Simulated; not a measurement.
# P8Pb8Br, a composed functional: a self-consistent calculation at fixed positions

Program: an electronic-structure code (development build), plane waves with its own PAW datasets. The cell is a crystal's, with a point defect. It was generated, and needn't be a real material.

## Input

Lengths are in Å, energies in eV and positions fractional. Keys for the starting density, mixing and convergence are left out.

```yaml
crystal:
  lattice:
    - [13.222204, 0.054591, -0.017052]
    - [0.030056, 7.270155, 0.002423]
    - [-0.696399, -0.000417, 7.292397]
  atoms:
    - { symbol: P, position: [0.384793, 0.293356, 0.858244] }
    - { symbol: P, position: [0.113687, 0.773738, 0.666983] }
    - { symbol: P, position: [0.591609, 0.686235, 0.132941] }
    - { symbol: P, position: [0.91899, 0.204707, 0.387542] }
    - { symbol: Pb, position: [0.350572, 0.830944, 0.724407] }
    - { symbol: Pb, position: [0.161012, 0.272085, 0.758184] }
    - { symbol: Pb, position: [0.648678, 0.207285, 0.214105] }
    - { symbol: Pb, position: [0.852727, 0.734178, 0.278313] }
    - { symbol: Pb, position: [0.350028, 0.348422, 0.308393] }
    - { symbol: Pb, position: [0.170621, 0.898629, 0.189586] }
    - { symbol: Pb, position: [0.629365, 0.618562, 0.647203] }
    - { symbol: Pb, position: [0.85912, 0.087447, 0.842712] }
    - { symbol: P, position: [0.565201, 0.135419, 0.68694] }
    - { symbol: P, position: [0.90122, 0.608155, 0.746374] }
    - { symbol: P, position: [0.378742, 0.893025, 0.253607] }
    - { symbol: P, position: [0.101676, 0.401758, 0.220272] }
    - { symbol: Br, position: [0.251113, 0.567581, 0.039945] }
kpoints:
  mp_grid: { grid: [2, 3, 3], shift: [0.0, 0.5, 0.5] }
magnetization:
  spin_polarized: false
scf:
  occupations: { method: fermi_dirac, width: 0.0362 }
  lower_state_search: "off"
hamiltonian:
  pseudopotentials: { kind: paw }
  xc: { exchange: { rpw86: 0.66, b88: 0.34 }, correlation: lyp }
total_charge: 1
basis:
  ecutwfc: 420
```

## Result

- Free energy: -104622.4413 eV per cell, -6154.2613 eV per atom (its zero depends on the PAW datasets)
- Energy extrapolated to zero smearing: -104622.3986 eV per cell
- Valence electrons: 158
- k-points at the start of the run: 10
- Spin: not polarised

Electrons near each atom are the smooth valence density's integral over a sphere (radii in Å: P 1.39, Pb 1.40, Br 1.40). The spheres may overlap, only waves up to 11 Å⁻¹ are summed, and the values aren't ionic charges.

| Atom | Electrons |
|---|---|
| P 1 | 3.93 |
| P 2 | 3.85 |
| P 3 | 3.82 |
| P 4 | 3.82 |
| Pb 5 | 11.75 |
| Pb 6 | 11.77 |
| Pb 7 | 11.71 |
| Pb 8 | 11.72 |
| Pb 9 | 11.80 |
| Pb 10 | 11.84 |
| Pb 11 | 11.71 |
| Pb 12 | 11.71 |
| P 13 | 3.83 |
| P 14 | 3.80 |
| P 15 | 3.99 |
| P 16 | 3.86 |
| Br 17 | 6.09 |

Long-wave Fourier components of the smooth valence density, as its integral over the cell times exp(-iG·r), in electrons:

| h k l | d, Å | Re | Im |
|---|---|---|---|
| 1 0 0 | 13.160 | -2.88 | -12.7 |
| 0 0 1 | 7.292 | 3.65 | -3.20 |
| 0 1 0 | 7.270 | 3.43 | 0.29 |
| 1 0 -1 | 6.656 | 3.94 | -6.49 |
| 2 0 0 | 6.580 | -23.9 | 2.69 |
| 1 1 0 | 6.386 | 5.56 | 2.88 |
| 1 -1 0 | 6.341 | 9.79 | -0.52 |
| 1 0 1 | 6.132 | 7.43 | -5.55 |
| 0 1 1 | 5.150 | 5.95 | -3.02 |
| 0 1 -1 | 5.146 | 7.52 | -6.51 |
| 2 0 -1 | 5.138 | -7.62 | -7.69 |
| 1 1 -1 | 4.918 | -14.8 | 10.0 |
| 1 -1 -1 | 4.900 | 13.7 | 6.53 |
| 2 1 0 | 4.899 | -8.71 | 5.73 |

This state isn't known to be the ground state.
